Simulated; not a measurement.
# Cu3S4, a composed functional: a self-consistent calculation at fixed positions

Program: an electronic-structure code (development build), plane waves with its own PAW datasets. The cell is a known structure type with other elements put in, at an estimated volume. It was generated, and needn't be a real material.

## Input

Lengths are in Å, energies in eV and positions fractional. Keys for the starting density, mixing and convergence are left out.

```yaml
crystal:
  lattice:
    - [3.48943863, 0.0, 0.0]
    - [-1.74471932, 3.02194474, 0.0]
    - [-1.74471932, 1.0073116, 11.56442237]
  atoms:
    - { symbol: Cu, position: [0.5, 0.5, 0.5] }
    - { symbol: Cu, position: [0.4171, 0.5829, 0.2513] }
    - { symbol: Cu, position: [0.5829, 0.4171, 0.7487] }
    - { symbol: S, position: [0.2888, 0.7112, 0.8664] }
    - { symbol: S, position: [0.7112, 0.2888, 0.1336] }
    - { symbol: S, position: [0.127, 0.873, 0.381] }
    - { symbol: S, position: [0.873, 0.127, 0.619] }
kpoints:
  mp_grid: { grid: [4, 4, 1], shift: [0, 0, 0] }
magnetization:
  spin_polarized: false
scf:
  occupations: { method: fermi_dirac }
hamiltonian:
  pseudopotentials: { kind: paw }
  xc:
    exchange: hjs_pbesol
    correlation: pbesol
    exx: { coeff: 0.19, omega: 0.254 }
basis:
  ecutwfc: 420
```

## Result

The hybrid ran on the mesh above. Its free energy and density were then corrected to a 6×6×2 mesh, by adding the change that a PBEsol run showed between the two meshes.

- Free energy: -23342.7130 eV per cell, -3334.6733 eV per atom (its zero depends on the PAW datasets)
- Valence electrons: 81
- k-points at the start of the run: 7
- Spin: not polarised

Electrons near each atom are the smooth valence density's integral over a sphere (radii in Å: Cu 1.40, S 1.32). The spheres may overlap, only waves up to 11 Å⁻¹ are summed, and the values aren't ionic charges.

| Atom | Electrons |
|---|---|
| Cu 1 | 18.58 |
| Cu 2 | 18.49 |
| Cu 3 | 18.49 |
| S 4 | 5.05 |
| S 5 | 5.05 |
| S 6 | 5.32 |
| S 7 | 5.32 |

Long-wave Fourier components of the smooth valence density, as its integral over the cell times exp(-iG·r), in electrons:

| h k l | d, Å | Re | Im |
|---|---|---|---|
| 0 0 1 | 11.564 | -19.6 | 0.00 |
| 0 0 2 | 5.782 | -17.7 | 0.00 |
| 0 0 3 | 3.855 | -16.5 | 0.00 |
| 0 1 0 | 3.010 | -37.4 | 0.00 |
| 1 0 0 | 3.010 | -37.4 | 0.00 |
| 1 -1 -1 | 3.010 | -37.4 | 0.00 |
| 0 1 1 | 2.977 | 24.5 | 0.00 |
| 1 0 -1 | 2.977 | 24.5 | 0.00 |
| 1 -1 0 | 2.977 | 24.5 | 0.00 |
| 0 0 4 | 2.891 | 33.6 | 0.00 |
| 0 1 -1 | 2.854 | -1.78 | 0.00 |
| 1 0 1 | 2.854 | -1.78 | 0.00 |
| 1 -1 -2 | 2.854 | -1.78 | 0.00 |
| 0 1 2 | 2.771 | 3.05 | 0.00 |

This state isn't known to be the ground state.
